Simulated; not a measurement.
# Br2P6Rb2Sb2, a composed functional: a self-consistent calculation at fixed positions

Program: an electronic-structure code (development build), plane waves with its own PAW datasets. The cell is a known structure type with other elements put in, at an estimated volume. It was generated, and needn't be a real material.

## Input

Lengths are in Å, energies in eV and positions fractional. Keys for the starting density, mixing and convergence are left out.

```yaml
crystal:
  lattice:
    - [8.120036, 0.0, 0.0]
    - [-1.10646, 4.545769, 0.0]
    - [-3.197727, -2.535271, 8.4319]
  atoms:
    - { symbol: Br, position: [0.7687, 0.4343, 0.0704] }
    - { symbol: Br, position: [0.2313, 0.5657, 0.9296] }
    - { symbol: P, position: [0.435, 0.403, 0.32] }
    - { symbol: P, position: [0.565, 0.597, 0.68] }
    - { symbol: Rb, position: [0.6864, 0.0097, 0.3447] }
    - { symbol: Rb, position: [0.3136, 0.9903, 0.6553] }
    - { symbol: Sb, position: [0.1626, 0.3091, 0.2099] }
    - { symbol: Sb, position: [0.8374, 0.6909, 0.7901] }
    - { symbol: P, position: [0.125, 0.306, 0.415] }
    - { symbol: P, position: [0.875, 0.694, 0.585] }
    - { symbol: P, position: [0.236, 0.764, 0.301] }
    - { symbol: P, position: [0.764, 0.236, 0.699] }
kpoints:
  mp_grid: { grid: [3, 4, 2], shift: [0.5, 0.0, 0.5] }
magnetization:
  spin_polarized: false
scf:
  occupations: { method: fermi_dirac, width: 0.1409 }
  lower_state_search: "off"
hamiltonian:
  pseudopotentials: { kind: paw }
  xc: { exchange: rpw86, correlation: pbe }
basis:
  ecutwfc: 420
```

## Result

- Free energy: -29907.5222 eV per cell, -2492.2935 eV per atom (its zero depends on the PAW datasets)
- Energy extrapolated to zero smearing: -29907.3416 eV per cell
- Valence electrons: 92
- k-points at the start of the run: 12
- Spin: not polarised

Electrons near each atom are the smooth valence density's integral over a sphere (radii in Å: Br 1.40, P 1.39, Rb 1.40, Sb 1.40). The spheres may overlap, only waves up to 11 Å⁻¹ are summed, and the values aren't ionic charges.

| Atom | Electrons |
|---|---|
| Br 1 | 6.01 |
| Br 2 | 6.01 |
| P 3 | 4.92 |
| P 4 | 4.92 |
| Rb 5 | 7.54 |
| Rb 6 | 7.54 |
| Sb 7 | 14.40 |
| Sb 8 | 14.40 |
| P 9 | 4.79 |
| P 10 | 4.79 |
| P 11 | 4.94 |
| P 12 | 4.94 |

Long-wave Fourier components of the smooth valence density, as its integral over the cell times exp(-iG·r), in electrons:

| h k l | d, Å | Re | Im |
|---|---|---|---|
| 0 0 1 | 8.432 | -4.59 | 0.00 |
| 1 0 0 | 7.223 | 8.39 | 0.00 |
| 1 0 -1 | 7.068 | 25.1 | 0.00 |
| 1 0 1 | 4.640 | -11.1 | 0.00 |
| 1 0 -2 | 4.518 | 0.05 | 0.00 |
| 0 1 -1 | 4.422 | 10.3 | 0.00 |
| 1 -1 0 | 4.412 | 6.22 | 0.00 |
| 0 1 0 | 4.353 | -11.5 | 0.00 |
| 0 0 2 | 4.216 | -23.5 | 0.00 |
| 1 -1 1 | 3.985 | 21.9 | 0.00 |
| 2 0 -1 | 3.943 | 18.8 | 0.00 |
| 1 -1 -1 | 3.837 | -22.2 | 0.00 |
| 2 0 0 | 3.611 | -25.5 | 0.00 |
| 0 1 -2 | 3.589 | 7.31 | 0.00 |

This state isn't known to be the ground state.
